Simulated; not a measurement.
# Ba4Te4Tb4Ge2, r2SCAN: a self-consistent calculation at fixed positions

Program: an electronic-structure code (development build), plane waves with its own PAW datasets. The cell is a known structure type with other elements put in, at an estimated volume. It was generated, and needn't be a real material.

## Input

Lengths are in Å, energies in eV and positions fractional. Keys for the starting density, mixing and convergence are left out.

```yaml
crystal:
  lattice:
    - [7.447021, 0.0, 0.0]
    - [0.0, 7.314481, 0.0]
    - [-2.986427, 0.0, 8.960298]
  atoms:
    - { symbol: Ba, position: [0.24439, 0.25, 0.06045] }
    - { symbol: Ba, position: [0.75561, 0.75, 0.93955] }
    - { symbol: Te, position: [0.62101, 0.25, 0.41838] }
    - { symbol: Te, position: [0.37899, 0.75, 0.58162] }
    - { symbol: Tb, position: [0.00214, 0.49511, 0.23956], spin: 6.0 }
    - { symbol: Tb, position: [0.99786, 0.99511, 0.76044], spin: 6.0 }
    - { symbol: Tb, position: [0.99786, 0.50489, 0.76044], spin: -6.0 }
    - { symbol: Tb, position: [0.00214, 0.00489, 0.23956], spin: -6.0 }
    - { symbol: Ge, position: [0.7862, 0.25, 0.70409] }
    - { symbol: Ge, position: [0.2138, 0.75, 0.29591] }
    - { symbol: Ba, position: [0.21461, 0.25, 0.55179] }
    - { symbol: Ba, position: [0.78539, 0.75, 0.44821] }
    - { symbol: Te, position: [0.59793, 0.25, 0.88679] }
    - { symbol: Te, position: [0.40207, 0.75, 0.11321] }
kpoints:
  mp_grid: { grid: [3, 3, 2], shift: [0.5, 0.0, 0.5] }
magnetization:
  spin_polarized: true
scf:
  occupations: { method: fermi_dirac, width: 0.0927 }
hamiltonian:
  pseudopotentials: { kind: paw }
  xc: r2scan
basis:
  ecutwfc: 500
```

## Result

- Free energy: -100268.6985 eV per cell, -7162.0499 eV per atom (its zero depends on the PAW datasets)
- Energy extrapolated to zero smearing: -100268.4851 eV per cell
- Valence electrons: 208
- k-points at the start of the run: 9 (the crystal's symmetry wasn't imposed)
- Spin: collinear

Electrons near each atom are the smooth valence density's integral over a sphere (radii in Å: Ba 1.40, Te 1.40, Tb 1.40, Ge 1.40). The spheres may overlap, only waves up to 11 Å⁻¹ are summed, and the values aren't ionic charges. The spin moments are the program's own, from other spheres that don't overlap.

| Atom | Electrons | Spin moment, μB |
|---|---|---|
| Ba 1 | 7.44 | 0.00 |
| Ba 2 | 7.44 | 0.00 |
| Te 3 | 14.12 | 0.00 |
| Te 4 | 14.12 | 0.00 |
| Tb 5 | 17.02 | 6.02 |
| Tb 6 | 17.03 | 6.04 |
| Tb 7 | 17.02 | -6.02 |
| Tb 8 | 17.03 | -6.04 |
| Ge 9 | 13.56 | 0.00 |
| Ge 10 | 13.56 | 0.00 |
| Ba 11 | 7.42 | 0.00 |
| Ba 12 | 7.42 | 0.00 |
| Te 13 | 14.14 | 0.00 |
| Te 14 | 14.14 | 0.00 |

Long-wave Fourier components of the smooth valence density, as its integral over the cell times exp(-iG·r), in electrons:

| h k l | d, Å | Re | Im |
|---|---|---|---|
| 0 0 1 | 8.960 | -6.68 | 0.00 |
| 1 0 0 | 7.065 | 33.6 | 0.00 |
| 1 0 -1 | 6.667 | 27.4 | 0.00 |
| 0 1 1 | 5.666 | 25.7 | 0.00 |
| 0 1 -1 | 5.666 | -25.7 | 0.00 |
| 1 1 0 | 5.082 | 30.9 | 0.00 |
| 1 -1 0 | 5.082 | -30.8 | 0.00 |
| 1 1 -1 | 4.927 | -10.6 | 0.00 |
| 1 -1 -1 | 4.927 | 10.6 | 0.00 |
| 1 0 1 | 4.852 | -24.5 | 0.00 |
| 0 0 2 | 4.480 | -43.8 | 0.00 |
| 1 0 -2 | 4.478 | -41.4 | 0.00 |
| 1 1 1 | 4.043 | -10.2 | 0.00 |
| 1 -1 1 | 4.043 | 10.2 | 0.00 |

This state isn't known to be the ground state. An open f shell has many self-consistent states, and a run often ends in a higher one.
